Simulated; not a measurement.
# Ho2, PBE: a self-consistent calculation at fixed positions

Program: an electronic-structure code (development build), plane waves with its own PAW datasets. The cell is strained, with displaced atoms. It was generated, and needn't be a real material.

## Input

Lengths are in Å, energies in eV and positions fractional. Keys for the starting density, mixing and convergence are left out.

```yaml
crystal:
  lattice:
    - [1.818422, 3.147259, 0.001069]
    - [-1.82227, 3.14948, -0.001009]
    - [0.003262, 5.5e-05, 5.707858]
  atoms:
    - { symbol: Ho, position: [0.193808, 0.45842, 0.264711] }
    - { symbol: Ho, position: [0.616986, 0.662058, 0.731874] }
kpoints:
  mp_grid: { grid: [6, 6, 3], shift: [0.0, 0.0, 0.0] }
magnetization:
  spin_polarized: false
scf:
  occupations: { method: fermi_dirac }
  lower_state_search: "off"
hamiltonian:
  pseudopotentials: { kind: paw }
  xc: pbe
basis:
  ecutwfc: 420
```

## Result

- Free energy: -22634.0366 eV per cell, -11317.0183 eV per atom (its zero depends on the PAW datasets)
- Energy extrapolated to zero smearing: -22633.3721 eV per cell
- Valence electrons: 42
- k-points at the start of the run: 56
- Spin: not polarised

Electrons near each atom are the smooth valence density's integral over a sphere (radii in Å: Ho 1.40). The spheres may overlap, only waves up to 11 Å⁻¹ are summed, and the values aren't ionic charges.

| Atom | Electrons |
|---|---|
| Ho 1 | 18.96 |
| Ho 2 | 18.96 |

Long-wave Fourier components of the smooth valence density, as its integral over the cell times exp(-iG·r), in electrons:

| h k l | d, Å | Re | Im |
|---|---|---|---|
| 0 0 1 | 5.708 | -3.77 | -0.04 |
| 0 1 0 | 3.154 | -20.8 | 8.29 |
| 1 0 0 | 3.150 | -5.52 | -3.73 |
| 1 1 0 | 3.148 | -10.6 | -2.32 |
| 0 0 2 | 2.854 | -25.6 | -0.55 |
| 0 1 -1 | 2.761 | 16.0 | -6.58 |
| 1 0 1 | 2.759 | -19.8 | -13.7 |
| 0 1 1 | 2.759 | -12.2 | 4.71 |
| 1 1 1 | 2.757 | 23.8 | 5.50 |
| 1 0 -1 | 2.757 | 21.1 | 14.0 |
| 1 1 -1 | 2.757 | -22.0 | -4.57 |
| 0 1 -2 | 2.117 | 12.4 | -5.25 |
| 1 0 2 | 2.116 | 7.16 | 5.07 |
| 0 1 2 | 2.115 | 17.3 | -6.44 |

This state isn't known to be the ground state.
